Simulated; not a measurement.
# K4P6, r2SCAN: a self-consistent calculation at fixed positions

Program: an electronic-structure code (development build), plane waves with its own PAW datasets. The cell is a known structure type with other elements put in, at an estimated volume. It was generated, and needn't be a real material.

## Input

Lengths are in Å, energies in eV and positions fractional. Keys for the starting density, mixing and convergence are left out.

```yaml
crystal:
  lattice:
    - [-4.85564, 0.0, 4.595621]
    - [4.85564, 0.0, 4.595621]
    - [0.0, 7.303424, 4.595621]
  atoms:
    - { symbol: K, position: [0.75, 0.25, 0.5] }
    - { symbol: K, position: [0.25, 0.75, 0.5] }
    - { symbol: P, position: [0.1246, 0.1246, 0.1424] }
    - { symbol: P, position: [0.267, 0.267, 0.8576] }
    - { symbol: P, position: [0.8754, 0.8754, 0.8576] }
    - { symbol: P, position: [0.733, 0.733, 0.1424] }
    - { symbol: P, position: [0.8565, 0.8565, 0.287] }
    - { symbol: P, position: [0.1435, 0.1435, 0.713] }
    - { symbol: K, position: [0.71227, 0.28773, 0.0] }
    - { symbol: K, position: [0.28773, 0.71227, 0.0] }
kpoints:
  mp_grid: { grid: [3, 3, 3], shift: [0.5, 0.5, 0.0] }
magnetization:
  spin_polarized: false
scf:
  occupations: { method: fermi_dirac }
  lower_state_search: "off"
hamiltonian:
  pseudopotentials: { kind: paw }
  xc: r2scan
basis:
  ecutwfc: 500
```

## Result

- Free energy: -10729.9683 eV per cell, -1072.9968 eV per atom (its zero depends on the PAW datasets)
- Energy extrapolated to zero smearing: -10729.9678 eV per cell
- Valence electrons: 66
- k-points at the start of the run: 8
- Spin: not polarised

Electrons near each atom are the smooth valence density's integral over a sphere (radii in Å: K 1.40, P 1.39). The spheres may overlap, only waves up to 11 Å⁻¹ are summed, and the values aren't ionic charges.

| Atom | Electrons |
|---|---|
| K 1 | 7.80 |
| K 2 | 7.80 |
| P 3 | 4.88 |
| P 4 | 4.88 |
| P 5 | 4.88 |
| P 6 | 4.88 |
| P 7 | 4.86 |
| P 8 | 4.86 |
| K 9 | 7.81 |
| K 10 | 7.81 |

Long-wave Fourier components of the smooth valence density, as its integral over the cell times exp(-iG·r), in electrons:

| h k l | d, Å | Re | Im |
|---|---|---|---|
| 0 0 1 | 7.303 | 8.75 | 0.00 |
| 0 1 0 | 6.072 | 6.21 | 0.00 |
| 0 1 1 | 6.072 | 6.21 | 0.00 |
| 1 0 0 | 6.072 | 6.21 | 0.00 |
| 1 0 1 | 6.072 | 6.21 | 0.00 |
| 1 -1 0 | 4.856 | -5.26 | 0.00 |
| 1 1 1 | 4.596 | -3.94 | 0.00 |
| 1 -1 1 | 4.043 | 7.00 | 0.00 |
| 1 -1 -1 | 4.043 | 7.00 | 0.00 |
| 0 1 2 | 3.934 | -7.17 | 0.00 |
| 0 1 -1 | 3.934 | -7.17 | 0.00 |
| 1 0 2 | 3.934 | -7.17 | 0.00 |
| 1 0 -1 | 3.934 | -7.17 | 0.00 |
| 1 1 0 | 3.890 | 17.4 | 0.00 |

This state isn't known to be the ground state.
